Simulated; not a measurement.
# F6CdPb, PBE: a self-consistent calculation at fixed positions

Program: an electronic-structure code (development build), plane waves with its own PAW datasets. The cell is a known structure type with other elements put in, at an estimated volume. It was generated, and needn't be a real material.

## Input

Lengths are in Å, energies in eV and positions fractional. Keys for the starting density, mixing and convergence are left out.

```yaml
crystal:
  lattice:
    - [5.525048, 0.0, 0.0]
    - [-2.762524, 4.784836, 0.0]
    - [0.0, -3.189887, 4.962594]
  atoms:
    - { symbol: F, position: [0.421, 0.23, 0.249] }
    - { symbol: F, position: [0.019, 0.44, 0.249] }
    - { symbol: F, position: [0.809, 0.828, 0.249] }
    - { symbol: F, position: [0.579, 0.77, 0.751] }
    - { symbol: F, position: [0.981, 0.56, 0.751] }
    - { symbol: F, position: [0.191, 0.172, 0.751] }
    - { symbol: Cd, position: [0.5, 0.0, 0.5] }
    - { symbol: Pb, position: [0.0, 0.0, 0.0] }
kpoints:
  mp_grid: { grid: [4, 5, 4], shift: [0.0, 0.0, 0.5] }
magnetization:
  spin_polarized: false
scf:
  occupations: { method: fermi_dirac, width: 0.0371 }
  lower_state_search: "off"
hamiltonian:
  pseudopotentials: { kind: paw }
  xc: pbe
basis:
  ecutwfc: 420
```

## Result

- Free energy: -25009.4241 eV per cell, -3126.1780 eV per atom (its zero depends on the PAW datasets)
- Energy extrapolated to zero smearing: -25009.4241 eV per cell
- Valence electrons: 76
- k-points at the start of the run: 40
- Spin: not polarised

Electrons near each atom are the smooth valence density's integral over a sphere (radii in Å: F 0.96, Cd 1.40, Pb 1.40). The spheres may overlap, only waves up to 11 Å⁻¹ are summed, and the values aren't ionic charges.

| Atom | Electrons |
|---|---|
| F 1 | 6.64 |
| F 2 | 6.64 |
| F 3 | 6.64 |
| F 4 | 6.64 |
| F 5 | 6.64 |
| F 6 | 6.64 |
| Cd 7 | 18.21 |
| Pb 8 | 12.08 |

Long-wave Fourier components of the smooth valence density, as its integral over the cell times exp(-iG·r), in electrons:

| h k l | d, Å | Re | Im |
|---|---|---|---|
| 0 0 1 | 4.963 | -6.01 | 0.00 |
| 0 1 -1 | 4.555 | -0.17 | 0.00 |
| 1 0 0 | 4.555 | -0.17 | 0.00 |
| 1 -1 0 | 4.555 | -0.17 | 0.00 |
| 0 1 0 | 4.025 | 20.6 | 0.00 |
| 1 0 -1 | 4.025 | 20.6 | 0.00 |
| 1 -1 1 | 4.025 | 20.6 | 0.00 |
| 0 1 -2 | 2.938 | 24.1 | 0.00 |
| 1 0 1 | 2.938 | 24.1 | 0.00 |
| 1 -1 -1 | 2.938 | 24.1 | 0.00 |
| 1 1 -1 | 2.763 | 5.63 | 0.00 |
| 1 -2 1 | 2.763 | 5.63 | 0.00 |
| 2 -1 0 | 2.763 | 5.63 | 0.00 |
| 0 1 1 | 2.528 | -10.5 | 0.00 |

This state isn't known to be the ground state.
